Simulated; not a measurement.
# LaS, PBE: a self-consistent calculation at fixed positions

Program: an electronic-structure code (development build), plane waves with its own PAW datasets. The cell is a known structure type with other elements put in, then strained and with its atoms displaced. It was generated, and needn't be a real material.

## Input

Lengths are in Å, energies in eV and positions fractional. Keys for the starting density, mixing and convergence are left out.

```yaml
crystal:
  lattice:
    - [-0.003667, 2.964854, 3.095369]
    - [2.860517, 0.015496, 3.076205]
    - [2.745545, 2.830719, 0.130468]
  atoms:
    - { symbol: La, position: [0.499515, 0.502921, 0.459574] }
    - { symbol: S, position: [0.031716, 0.003539, 0.980457] }
kpoints:
  mp_grid: { grid: [5, 5, 6], shift: [0.0, 0.5, 0.5] }
magnetization:
  spin_polarized: false
scf:
  occupations: { method: fermi_dirac }
  lower_state_search: "off"
hamiltonian:
  pseudopotentials: { kind: paw }
  xc: pbe
basis:
  ecutwfc: 420
```

## Result

- Free energy: -7156.2571 eV per cell, -3578.1286 eV per atom (its zero depends on the PAW datasets)
- Energy extrapolated to zero smearing: -7156.2346 eV per cell
- Valence electrons: 17
- k-points at the start of the run: 75
- Spin: not polarised

Electrons near each atom are the smooth valence density's integral over a sphere (radii in Å: La 1.40, S 1.32). The spheres may overlap, only waves up to 11 Å⁻¹ are summed, and the values aren't ionic charges.

| Atom | Electrons |
|---|---|
| La 1 | 8.31 |
| S 2 | 5.50 |

Long-wave Fourier components of the smooth valence density, as its integral over the cell times exp(-iG·r), in electrons:

| h k l | d, Å | Re | Im |
|---|---|---|---|
| 1 0 0 | 3.408 | -1.72 | -0.67 |
| 1 1 1 | 3.396 | -1.52 | -1.49 |
| 0 1 0 | 3.384 | -1.63 | 0.02 |
| 0 0 1 | 3.205 | -1.38 | -0.77 |
| 1 1 0 | 3.016 | 6.73 | -0.66 |
| 1 0 1 | 2.885 | 6.10 | 0.75 |
| 0 1 1 | 2.801 | 5.75 | 1.05 |
| 2 1 1 | 2.141 | 2.81 | 0.09 |
| 1 2 1 | 2.095 | 2.63 | 0.23 |
| 1 -1 0 | 2.055 | 2.44 | -0.13 |
| 0 1 -1 | 2.033 | 2.32 | -0.52 |
| 1 0 -1 | 2.013 | 2.19 | -0.62 |
| 1 1 2 | 1.968 | 1.89 | 0.62 |
| 2 2 1 | 1.838 | -0.52 | -0.38 |

This state isn't known to be the ground state.
